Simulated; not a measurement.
# MgCl2, PBEsol: a self-consistent calculation at fixed positions

Program: an electronic-structure code (development build), plane waves with its own PAW datasets. The cell is a known structure type with other elements put in, at an estimated volume. It was generated, and needn't be a real material.

## Input

Lengths are in Å, energies in eV and positions fractional. Keys for the starting density, mixing and convergence are left out.

```yaml
crystal:
  lattice:
    - [3.665959, 0.0, 0.0]
    - [-1.832979, 3.174818, 0.0]
    - [0.0, 0.0, 6.092221]
  atoms:
    - { symbol: Mg, position: [0.0, 0.0, 0.0] }
    - { symbol: Cl, position: [0.33333, 0.66667, 0.25] }
    - { symbol: Cl, position: [0.66667, 0.33333, 0.75] }
kpoints:
  mp_grid: { grid: [6, 6, 3], shift: [0.0, 0.0, 0.5] }
magnetization:
  spin_polarized: false
scf:
  occupations: { method: fermi_dirac }
  lower_state_search: "off"
hamiltonian:
  pseudopotentials: { kind: paw }
  xc: pbesol
basis:
  ecutwfc: 420
```

## Result

- Free energy: -4039.0989 eV per cell, -1346.3663 eV per atom (its zero depends on the PAW datasets)
- Energy extrapolated to zero smearing: -4039.0989 eV per cell
- Valence electrons: 24
- k-points at the start of the run: 17
- Spin: not polarised

Electrons near each atom are the smooth valence density's integral over a sphere (radii in Å: Mg 1.40, Cl 1.28). The spheres may overlap, only waves up to 11 Å⁻¹ are summed, and the values aren't ionic charges.

| Atom | Electrons |
|---|---|
| Mg 1 | 8.84 |
| Cl 2 | 6.20 |
| Cl 3 | 6.20 |

Long-wave Fourier components of the smooth valence density, as its integral over the cell times exp(-iG·r), in electrons:

| h k l | d, Å | Re | Im |
|---|---|---|---|
| 0 0 1 | 6.092 | 8.77 | 0.00 |
| 1 -1 0 | 3.175 | 3.40 | 0.00 |
| 0 1 0 | 3.175 | 3.40 | 0.00 |
| 1 0 0 | 3.175 | 3.40 | 0.00 |
| 0 0 2 | 3.046 | -0.07 | 0.00 |
| 0 1 1 | 2.816 | 12.3 | 0.00 |
| 0 1 -1 | 2.816 | 1.29 | 0.00 |
| 1 0 1 | 2.816 | 1.29 | 0.00 |
| 1 0 -1 | 2.816 | 12.3 | 0.00 |
| 1 -1 1 | 2.816 | 12.3 | 0.00 |
| 1 -1 -1 | 2.816 | 1.29 | 0.00 |
| 0 1 2 | 2.198 | 8.07 | 0.00 |
| 0 1 -2 | 2.198 | 7.82 | 0.00 |
| 1 0 2 | 2.198 | 7.82 | 0.00 |

This state isn't known to be the ground state.
